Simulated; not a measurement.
# Lu2Ge2O8, PBE: a self-consistent calculation at fixed positions

Program: an electronic-structure code (development build), plane waves with its own PAW datasets. The cell is a known structure type with other elements put in, then strained and with its atoms displaced. It was generated, and needn't be a real material.

## Input

Lengths are in Å, energies in eV and positions fractional. Keys for the starting density, mixing and convergence are left out.

```yaml
crystal:
  lattice:
    - [-3.418702, 3.425814, 3.101484]
    - [3.45329, -3.452107, 3.168585]
    - [3.540916, 3.574321, -3.130463]
  atoms:
    - { symbol: Lu, position: [0.888724, 0.119327, 0.735655] }
    - { symbol: Lu, position: [0.132917, 0.885822, 0.239224] }
    - { symbol: Ge, position: [0.365428, 0.629611, 0.732051] }
    - { symbol: Ge, position: [0.625601, 0.390415, 0.277455] }
    - { symbol: O, position: [0.264501, 0.20517, 0.083743] }
    - { symbol: O, position: [0.193405, 0.631372, 0.921732] }
    - { symbol: O, position: [0.639045, 0.19538, 0.445151] }
    - { symbol: O, position: [0.190305, 0.247187, 0.558868] }
    - { symbol: O, position: [0.746542, 0.791348, 0.916634] }
    - { symbol: O, position: [0.809036, 0.762115, 0.43851] }
    - { symbol: O, position: [0.369226, 0.793793, 0.573186] }
    - { symbol: O, position: [0.798649, 0.353344, 0.05102] }
kpoints:
  mp_grid: { grid: [4, 4, 4], shift: [0.5, 0.5, 0.0] }
magnetization:
  spin_polarized: false
scf:
  occupations: { method: fermi_dirac }
  lower_state_search: "off"
hamiltonian:
  pseudopotentials: { kind: paw }
  xc: pbe
basis:
  ecutwfc: 420
```

## Result

- Free energy: -42598.4605 eV per cell, -3549.8717 eV per atom (its zero depends on the PAW datasets)
- Energy extrapolated to zero smearing: -42598.2639 eV per cell
- Valence electrons: 126
- k-points at the start of the run: 32
- Spin: not polarised

Electrons near each atom are the smooth valence density's integral over a sphere (radii in Å: Lu 1.40, Ge 1.40, O 0.95). The spheres may overlap, only waves up to 11 Å⁻¹ are summed, and the values aren't ionic charges.

| Atom | Electrons |
|---|---|
| Lu 1 | 23.12 |
| Lu 2 | 22.98 |
| Ge 3 | 15.96 |
| Ge 4 | 14.99 |
| O 5 | 5.79 |
| O 6 | 5.77 |
| O 7 | 5.76 |
| O 8 | 5.71 |
| O 9 | 5.67 |
| O 10 | 5.77 |
| O 11 | 5.94 |
| O 12 | 5.56 |

Long-wave Fourier components of the smooth valence density, as its integral over the cell times exp(-iG·r), in electrons:

| h k l | d, Å | Re | Im |
|---|---|---|---|
| 0 0 1 | 5.034 | -4.56 | 1.45 |
| 1 -1 0 | 4.861 | 3.48 | 0.57 |
| 0 1 0 | 4.694 | 14.0 | 0.36 |
| 0 1 -1 | 4.689 | -9.04 | 2.56 |
| 1 0 0 | 4.649 | 13.8 | -2.23 |
| 1 0 -1 | 4.642 | 14.0 | -4.98 |
| 1 -1 1 | 3.498 | -63.6 | -4.39 |
| 1 -1 -1 | 3.495 | 61.7 | -2.21 |
| 1 1 -1 | 3.135 | -1.09 | -0.79 |
| 0 1 1 | 2.837 | -1.26 | 1.32 |
| 0 1 -2 | 2.834 | -2.94 | 3.35 |
| 1 0 1 | 2.828 | 0.61 | -0.18 |
| 1 0 -2 | 2.823 | 3.84 | 7.05 |
| 1 -2 0 | 2.782 | 2.85 | 1.62 |

This state isn't known to be the ground state.
